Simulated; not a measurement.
# Mn2Ta2N2, r2SCAN: a self-consistent calculation at fixed positions

Program: an electronic-structure code (development build), plane waves with its own PAW datasets. The cell is a known structure type with other elements put in, at an estimated volume. It was generated, and needn't be a real material.

## Input

Lengths are in Å, energies in eV and positions fractional. Keys for the starting density, mixing and convergence are left out.

```yaml
crystal:
  lattice:
    - [2.981241, 0.0, 0.0]
    - [0.0, 2.981241, 0.0]
    - [0.0, 0.0, 7.547445]
  atoms:
    - { symbol: Mn, position: [0.0, 0.5, 0.9] }
    - { symbol: Mn, position: [0.5, 0.0, 0.1] }
    - { symbol: Ta, position: [0.0, 0.5, 0.335] }
    - { symbol: Ta, position: [0.5, 0.0, 0.665] }
    - { symbol: "N", position: [0.0, 0.5, 0.617] }
    - { symbol: "N", position: [0.5, 0.0, 0.383] }
kpoints:
  mp_grid: { grid: [6, 6, 3], shift: [0.0, 0.0, 0.0] }
magnetization:
  spin_polarized: false
scf:
  occupations: { method: fermi_dirac }
  lower_state_search: "off"
hamiltonian:
  pseudopotentials: { kind: paw }
  xc: r2scan
basis:
  ecutwfc: 500
```

## Result

- Free energy: -28469.7477 eV per cell, -4744.9580 eV per atom (its zero depends on the PAW datasets)
- Energy extrapolated to zero smearing: -28469.6851 eV per cell
- Valence electrons: 66
- k-points at the start of the run: 20
- Spin: not polarised

Electrons near each atom are the smooth valence density's integral over a sphere (radii in Å: Mn 1.40, Ta 1.40, N 1.02). The spheres may overlap, only waves up to 11 Å⁻¹ are summed, and the values aren't ionic charges.

| Atom | Electrons |
|---|---|
| Mn 1 | 14.77 |
| Mn 2 | 14.77 |
| Ta 3 | 11.72 |
| Ta 4 | 11.72 |
| N 5 | 5.25 |
| N 6 | 5.25 |

Long-wave Fourier components of the smooth valence density, as its integral over the cell times exp(-iG·r), in electrons:

| h k l | d, Å | Re | Im |
|---|---|---|---|
| 0 0 1 | 7.547 | 4.18 | 0.00 |
| 0 0 2 | 3.774 | 0.10 | 0.00 |
| 0 1 1 | 2.773 | 0.00 | -5.59 |
| 0 1 -1 | 2.773 | 0.00 | 5.59 |
| 1 0 1 | 2.773 | 0.00 | 5.59 |
| 1 0 -1 | 2.773 | 0.00 | -5.59 |
| 0 0 3 | 2.516 | 7.95 | 0.00 |
| 0 1 2 | 2.339 | 0.00 | -19.2 |
| 0 1 -2 | 2.339 | 0.00 | 19.2 |
| 1 0 2 | 2.339 | 0.00 | 19.2 |
| 1 0 -2 | 2.339 | 0.00 | -19.2 |
| 1 1 0 | 2.108 | -27.9 | 0.00 |
| 1 -1 0 | 2.108 | -27.9 | 0.00 |
| 1 1 1 | 2.030 | -5.26 | 0.00 |

This state isn't known to be the ground state.
